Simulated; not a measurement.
# ThAs, PBEsol: a self-consistent calculation at fixed positions

Program: an electronic-structure code (development build), plane waves with its own PAW datasets. The cell is a known structure type with other elements put in, at an estimated volume, with no exact symmetry. It was generated, and needn't be a real material.

## Input

Lengths are in Å, energies in eV and positions fractional. Keys for the starting density, mixing and convergence are left out.

```yaml
crystal:
  lattice:
    - [0.02343019, 3.10121448, 3.13181221]
    - [3.06031668, 0.02735063, 3.12789177]
    - [3.01199506, 3.04897343, 0.07567225]
  atoms:
    - { symbol: Th, position: [0.00703, 0.986752, 0.006906] }
    - { symbol: As, position: [0.499396, 0.502357, 0.506514] }
kpoints:
  mp_grid: { grid: [5, 5, 5], shift: [0.5, 0.0, 0.5] }
magnetization:
  spin_polarized: false
scf:
  occupations: { method: cold, width: 0.0272 }
  lower_state_search: "off"
hamiltonian:
  pseudopotentials: { kind: paw }
  xc: pbesol
basis:
  ecutwfc: 420
```

## Result

- Free energy: -17871.7541 eV per cell, -8935.8770 eV per atom (its zero depends on the PAW datasets)
- Energy extrapolated to zero smearing: -17871.7539 eV per cell
- Valence electrons: 27
- k-points at the start of the run: 63
- Spin: not polarised

Electrons near each atom are the smooth valence density's integral over a sphere (radii in Å: Th 1.40, As 1.40). The spheres may overlap, only waves up to 11 Å⁻¹ are summed, and the values aren't ionic charges.

| Atom | Electrons |
|---|---|
| Th 1 | 8.47 |
| As 2 | 14.23 |

Long-wave Fourier components of the smooth valence density, as its integral over the cell times exp(-iG·r), in electrons:

| h k l | d, Å | Re | Im |
|---|---|---|---|
| 1 1 1 | 3.580 | -6.06 | 0.57 |
| 1 0 0 | 3.544 | -6.10 | -0.27 |
| 0 1 0 | 3.539 | -6.11 | 0.59 |
| 0 0 1 | 3.465 | -6.12 | 0.24 |
| 1 1 0 | 3.091 | 14.3 | 0.04 |
| 1 0 1 | 3.061 | 14.1 | -0.72 |
| 0 1 1 | 3.024 | 13.9 | -0.41 |
| 2 1 1 | 2.204 | 9.45 | -0.46 |
| 1 2 1 | 2.187 | 9.36 | -0.40 |
| 1 -1 0 | 2.160 | 9.17 | -0.04 |
| 0 1 -1 | 2.147 | 9.11 | 0.38 |
| 1 1 2 | 2.142 | 9.03 | -0.78 |
| 1 0 -1 | 2.136 | 9.05 | 0.34 |
| 2 2 1 | 1.883 | -5.86 | 0.45 |

This state isn't known to be the ground state.
